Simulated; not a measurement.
# Au2FeGeS4, a composed functional +U: a self-consistent calculation at fixed positions

Program: an electronic-structure code (development build), plane waves with its own PAW datasets. The cell is a known structure type with other elements put in, at an estimated volume. It was generated, and needn't be a real material.

## Input

Lengths are in Å, energies in eV and positions fractional. Keys for the starting density, mixing and convergence are left out.

```yaml
crystal:
  lattice:
    - [0.0, 5.477309, 0.0]
    - [5.477309, 0.0, 0.0]
    - [2.738654, 2.738654, -5.405306]
  atoms:
    - { symbol: Au, position: [0.75, 0.25, 0.5] }
    - { symbol: Au, position: [0.25, 0.75, 0.5] }
    - { symbol: Fe, position: [0.0, 0.0, 0.0] }
    - { symbol: Ge, position: [0.5, 0.5, 0.0] }
    - { symbol: S, position: [0.1345, 0.1345, 0.249] }
    - { symbol: S, position: [0.8655, 0.3835, 0.751] }
    - { symbol: S, position: [0.6165, 0.6165, 0.249] }
    - { symbol: S, position: [0.3835, 0.8655, 0.751] }
kpoints:
  mp_grid: { grid: [4, 4, 4], shift: [0.0, 0.0, 0.0] }
magnetization:
  spin_polarized: false
scf:
  occupations: { method: gaussian, width: 0.0733 }
  lower_state_search: "off"
hamiltonian:
  pseudopotentials: { kind: paw }
  xc: { exchange: r2scan, correlation: pbesol }
  hubbard:
    projectors: all-electron-ortho-atomic
    sites: [{ species: Fe, l: d, u: 5.39, j: 0.48 }]
basis:
  ecutwfc: 500
```

## Result

- Free energy: -38782.4965 eV per cell, -4847.8121 eV per atom (its zero depends on the PAW datasets)
- Energy extrapolated to zero smearing: -38782.4885 eV per cell
- Valence electrons: 92
- k-points at the start of the run: 13
- Spin: not polarised

Electrons near each atom are the smooth valence density's integral over a sphere (radii in Å: Au 1.40, Fe 1.40, Ge 1.40, S 1.32). The spheres may overlap, only waves up to 11 Å⁻¹ are summed, and the values aren't ionic charges.

| Atom | Electrons |
|---|---|
| Au 1 | 18.11 |
| Au 2 | 18.11 |
| Fe 3 | 15.37 |
| Ge 4 | 13.12 |
| S 5 | 5.56 |
| S 6 | 5.56 |
| S 7 | 5.56 |
| S 8 | 5.56 |

Eigenvalues of the Hubbard occupation matrices (for one spin):

- Fe 3 3d: 0.12 0.65 0.65 0.96 0.99

Long-wave Fourier components of the smooth valence density, as its integral over the cell times exp(-iG·r), in electrons:

| h k l | d, Å | Re | Im |
|---|---|---|---|
| 0 0 1 | 5.405 | -5.94 | 0.00 |
| 0 1 0 | 4.886 | 1.42 | 0.00 |
| 0 1 1 | 4.886 | 1.42 | 0.00 |
| 1 0 1 | 4.886 | 1.42 | 0.00 |
| 1 0 0 | 4.886 | 1.42 | 0.00 |
| 1 -1 0 | 3.873 | -4.44 | 0.00 |
| 1 1 1 | 3.873 | -4.44 | 0.00 |
| 1 1 2 | 3.148 | 45.9 | 11.2 |
| 1 -1 1 | 3.148 | 45.9 | -11.2 |
| 1 -1 -1 | 3.148 | 45.9 | 11.2 |
| 1 1 0 | 3.148 | 45.9 | -11.2 |
| 0 1 2 | 3.010 | 2.31 | 0.00 |
| 0 1 -1 | 3.010 | 2.31 | 0.00 |
| 1 0 2 | 3.010 | 2.31 | 0.00 |

A later search on this cell and these settings reached a state 232 meV per atom lower, so the state above isn't the ground state.
